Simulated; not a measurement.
# Pb2Ga4O8, a composed functional: a self-consistent calculation at fixed positions

Program: an electronic-structure code (development build), plane waves with its own PAW datasets. The cell is a slab in vacuum. It was generated, and needn't be a real material.

## Input

Lengths are in Å, energies in eV and positions fractional. Keys for the starting density, mixing and convergence are left out.

```yaml
crystal:
  lattice:
    - [8.490558, 0.0, 0.0]
    - [0.014354, -5.285164, 0.0]
    - [0.0, 0.0, 20.72376555]
  atoms:
    - { symbol: Pb, position: [0.253601, 0.147845, 0.43109884] }
    - { symbol: Pb, position: [0.748413, 0.0653, 0.44323168] }
    - { symbol: Ga, position: [0.053014, 0.584357, 0.51743507] }
    - { symbol: Ga, position: [0.957648, 0.069542, 0.58984288] }
    - { symbol: Ga, position: [0.567105, 0.094709, 0.58769062] }
    - { symbol: Ga, position: [0.441634, 0.588854, 0.52491077] }
    - { symbol: O, position: [0.063222, 0.454149, 0.4431335] }
    - { symbol: O, position: [0.441622, 0.45516, 0.43883304] }
    - { symbol: O, position: [0.998613, 0.421436, 0.57876846] }
    - { symbol: O, position: [0.512424, 0.381698, 0.58149291] }
    - { symbol: O, position: [0.835128, 0.900482, 0.51756578] }
    - { symbol: O, position: [0.560945, 0.871152, 0.51182931] }
    - { symbol: O, position: [0.739105, 0.66321, 0.41015712] }
    - { symbol: O, position: [0.251154, 0.702448, 0.53810899] }
kpoints:
  mp_grid: { grid: [2, 4, 1], shift: [0.5, 0.0, 0.0] }
magnetization:
  spin_polarized: false
scf:
  occupations: { method: fermi_dirac }
  lower_state_search: "off"
hamiltonian:
  pseudopotentials: { kind: paw }
  xc: { exchange: { pbe: 0.83, slater: 0.17 }, correlation: pbe }
efield:
  axis: 3
  dipole_correction: true
basis:
  ecutwfc: 420
```

## Result

- Free energy: -43232.2748 eV per cell, -3088.0196 eV per atom (its zero depends on the PAW datasets)
- Energy extrapolated to zero smearing: -43232.1049 eV per cell
- Valence electrons: 128
- k-points at the start of the run: 4
- Spin: not polarised

Electrons near each atom are the smooth valence density's integral over a sphere (radii in Å: Pb 1.40, Ga 1.40, O 0.95). The spheres may overlap, only waves up to 11 Å⁻¹ are summed, and the values aren't ionic charges.

| Atom | Electrons |
|---|---|
| Pb 1 | 11.83 |
| Pb 2 | 12.15 |
| Ga 3 | 14.11 |
| Ga 4 | 11.98 |
| Ga 5 | 13.00 |
| Ga 6 | 13.85 |
| O 7 | 5.66 |
| O 8 | 5.49 |
| O 9 | 5.80 |
| O 10 | 5.92 |
| O 11 | 5.64 |
| O 12 | 5.64 |
| O 13 | 5.28 |
| O 14 | 5.72 |

Long-wave Fourier components of the smooth valence density, as the integral over the cell of the density times exp(-iG·r), in electrons:

| h k l | d, Å | Re | Im |
|---|---|---|---|
| 0 0 1 | 20.724 | -117 | 7.15 |
| 0 0 2 | 10.362 | 87.5 | -11.8 |
| 1 0 0 | 8.491 | -2.50 | 3.26 |
| 1 0 1 | 7.857 | 0.48 | -1.45 |
| 1 0 -1 | 7.857 | 4.38 | -2.28 |
| 0 0 3 | 6.908 | -48.7 | 12.8 |
| 1 0 2 | 6.567 | 0.79 | -2.14 |
| 1 0 -2 | 6.567 | -5.13 | -1.18 |
| 1 0 3 | 5.358 | -0.79 | 5.72 |
| 1 0 -3 | 5.358 | 4.17 | 5.69 |
| 0 1 0 | 5.285 | 0.35 | -4.50 |
| 0 0 4 | 5.181 | 11.2 | -10.4 |
| 0 1 1 | 5.121 | 2.95 | 4.70 |
| 0 1 -1 | 5.121 | -0.40 | -1.18 |

This state isn't known to be the ground state.
